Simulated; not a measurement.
# B3NaBa4N6, a composed functional: a self-consistent calculation at fixed positions

Program: an electronic-structure code (development build), plane waves with its own PAW datasets. The cell is disordered. It was generated, and needn't be a real material.

## Input

Lengths are in Å, energies in eV and positions fractional. Keys for the starting density, mixing and convergence are left out.

```yaml
crystal:
  lattice:
    - [6.393623, 0.123545, 0.164283]
    - [0.344454, 6.509043, -0.309534]
    - [1.661314, 0.144844, 6.681365]
  atoms:
    - { symbol: B, position: [0.944195, 0.707383, 0.694547] }
    - { symbol: B, position: [0.130087, 0.554331, 0.847567] }
    - { symbol: B, position: [0.833387, 0.928076, 0.545543] }
    - { symbol: Na, position: [0.311577, 0.220841, 0.655836] }
    - { symbol: Ba, position: [0.809277, 0.317149, 0.383605] }
    - { symbol: Ba, position: [0.476246, 0.775653, 0.433626] }
    - { symbol: Ba, position: [0.557469, 0.525831, 0.895172] }
    - { symbol: Ba, position: [0.094252, 0.867055, 0.134534] }
    - { symbol: "N", position: [0.927293, 0.360734, 0.975527] }
    - { symbol: "N", position: [0.975513, 0.41442, 0.691009] }
    - { symbol: "N", position: [0.477846, 0.251549, 0.207662] }
    - { symbol: "N", position: [0.01884, 0.985011, 0.730856] }
    - { symbol: "N", position: [0.435394, 0.112351, 0.949191] }
    - { symbol: "N", position: [0.111736, 0.577765, 0.432856] }
kpoints:
  mp_grid: { grid: [3, 3, 3], shift: [0.0, 0.0, 0.0] }
magnetization:
  spin_polarized: false
scf:
  occupations: { method: cold, width: 0.012 }
  lower_state_search: "off"
hamiltonian:
  pseudopotentials: { kind: paw }
  xc: { exchange: r2scan, correlation: pbesol }
basis:
  ecutwfc: 500
```

## Result

- Free energy: -28160.4932 eV per cell, -2011.4638 eV per atom (its zero depends on the PAW datasets)
- Energy extrapolated to zero smearing: -28160.4932 eV per cell
- Valence electrons: 88
- k-points at the start of the run: 14
- Spin: not polarised

Electrons near each atom are the smooth valence density's integral over a sphere (radii in Å: B 1.15, Na 1.40, Ba 1.40, N 1.02). The spheres may overlap, only waves up to 11 Å⁻¹ are summed, and the values aren't ionic charges.

| Atom | Electrons |
|---|---|
| B 1 | 2.60 |
| B 2 | 2.55 |
| B 3 | 2.43 |
| Na 4 | 8.38 |
| Ba 5 | 7.44 |
| Ba 6 | 7.39 |
| Ba 7 | 7.46 |
| Ba 8 | 7.41 |
| N 9 | 4.52 |
| N 10 | 4.59 |
| N 11 | 4.35 |
| N 12 | 4.47 |
| N 13 | 4.36 |
| N 14 | 4.56 |

Long-wave Fourier components of the smooth valence density, as the integral over the cell of the density times exp(-iG·r), in electrons:

| h k l | d, Å | Re | Im |
|---|---|---|---|
| 0 0 1 | 6.634 | -4.03 | 7.52 |
| 0 1 0 | 6.506 | -6.50 | -7.60 |
| 1 0 0 | 6.147 | 5.00 | -5.44 |
| 1 0 1 | 5.268 | 1.08 | 4.05 |
| 0 1 -1 | 4.722 | -4.56 | -0.36 |
| 1 1 0 | 4.650 | -0.44 | -1.65 |
| 0 1 1 | 4.571 | 4.49 | -5.52 |
| 1 -1 0 | 4.306 | -3.78 | -10.1 |
| 1 1 1 | 4.177 | 7.35 | -10.3 |
| 1 -1 1 | 4.016 | 2.43 | 1.12 |
| 1 0 -1 | 4.005 | -6.72 | -4.77 |
| 1 1 -1 | 3.522 | 2.87 | 8.28 |
| 0 0 2 | 3.317 | 0.49 | 1.63 |
| 1 0 2 | 3.314 | -12.7 | -3.37 |

This state isn't known to be the ground state.
